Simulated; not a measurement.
# F4Fe4Hg6, r2SCAN: a self-consistent calculation at fixed positions

Program: an electronic-structure code (development build), plane waves with its own PAW datasets. The cell is a known structure type with other elements put in, then strained and with its atoms displaced. It was generated, and needn't be a real material.

## Input

Lengths are in Å, energies in eV and positions fractional. Keys for the starting density, mixing and convergence are left out.

```yaml
crystal:
  lattice:
    - [-3.955773, 3.871267, 4.07427]
    - [3.828409, -3.892431, 3.96807]
    - [4.078282, 4.014939, -4.095433]
  atoms:
    - { symbol: F, position: [0.040801, 0.061024, 0.08666] }
    - { symbol: F, position: [0.529972, 0.016743, 0.415574] }
    - { symbol: F, position: [0.403905, 0.488016, 0.999151] }
    - { symbol: F, position: [0.010042, 0.391557, 0.471255] }
    - { symbol: Fe, position: [0.590653, 0.575843, 0.586706] }
    - { symbol: Fe, position: [0.48296, 0.980183, 0.915525] }
    - { symbol: Fe, position: [0.931258, 0.469487, 0.981737] }
    - { symbol: Fe, position: [0.973835, 0.906871, 0.471937] }
    - { symbol: Hg, position: [0.252538, 0.604794, 0.327088] }
    - { symbol: Hg, position: [0.782432, 0.939293, 0.192185] }
    - { symbol: Hg, position: [0.319019, 0.242296, 0.565882] }
    - { symbol: Hg, position: [0.183022, 0.74884, 0.939595] }
    - { symbol: Hg, position: [0.560019, 0.316625, 0.227233] }
    - { symbol: Hg, position: [0.907736, 0.152582, 0.736221] }
kpoints:
  mp_grid: { grid: [3, 3, 3], shift: [0.5, 0.0, 0.0] }
magnetization:
  spin_polarized: false
scf:
  occupations: { method: gaussian, width: 0.0105 }
  lower_state_search: "off"
hamiltonian:
  pseudopotentials: { kind: paw }
  xc: r2scan
basis:
  ecutwfc: 500
```

## Result

- Free energy: -104124.3737 eV per cell, -7437.4553 eV per atom (its zero depends on the PAW datasets)
- Energy extrapolated to zero smearing: -104124.3726 eV per cell
- Valence electrons: 212
- k-points at the start of the run: 14
- Spin: not polarised

Electrons near each atom are the smooth valence density's integral over a sphere (radii in Å: F 0.96, Fe 1.40, Hg 1.40). The spheres may overlap, only waves up to 11 Å⁻¹ are summed, and the values aren't ionic charges.

| Atom | Electrons |
|---|---|
| F 1 | 6.68 |
| F 2 | 6.68 |
| F 3 | 6.66 |
| F 4 | 6.66 |
| Fe 5 | 15.47 |
| Fe 6 | 15.73 |
| Fe 7 | 16.10 |
| Fe 8 | 16.17 |
| Hg 9 | 18.72 |
| Hg 10 | 18.97 |
| Hg 11 | 18.68 |
| Hg 12 | 18.77 |
| Hg 13 | 18.71 |
| Hg 14 | 18.88 |

Long-wave Fourier components of the smooth valence density, as its integral over the cell times exp(-iG·r), in electrons:

| h k l | d, Å | Re | Im |
|---|---|---|---|
| 1 0 -1 | 5.727 | 1.42 | -7.75 |
| 0 0 1 | 5.669 | -0.43 | -12.2 |
| 0 1 -1 | 5.641 | -4.65 | 10.3 |
| 1 0 0 | 5.616 | 3.28 | -6.21 |
| 0 1 0 | 5.548 | 6.22 | -7.29 |
| 1 -1 0 | 5.496 | -0.13 | 12.2 |
| 1 1 -1 | 4.020 | -40.7 | 3.49 |
| 1 -1 -1 | 3.950 | -42.7 | 1.02 |
| 1 -1 1 | 3.942 | -44.9 | -3.42 |
| 1 1 -2 | 3.320 | -19.3 | -14.4 |
| 1 0 -2 | 3.306 | -14.2 | -31.0 |
| 0 1 -2 | 3.287 | 15.1 | 15.2 |
| 2 0 -1 | 3.274 | 16.2 | -10.5 |
| 1 0 1 | 3.242 | 9.59 | 9.74 |

This state isn't known to be the ground state.
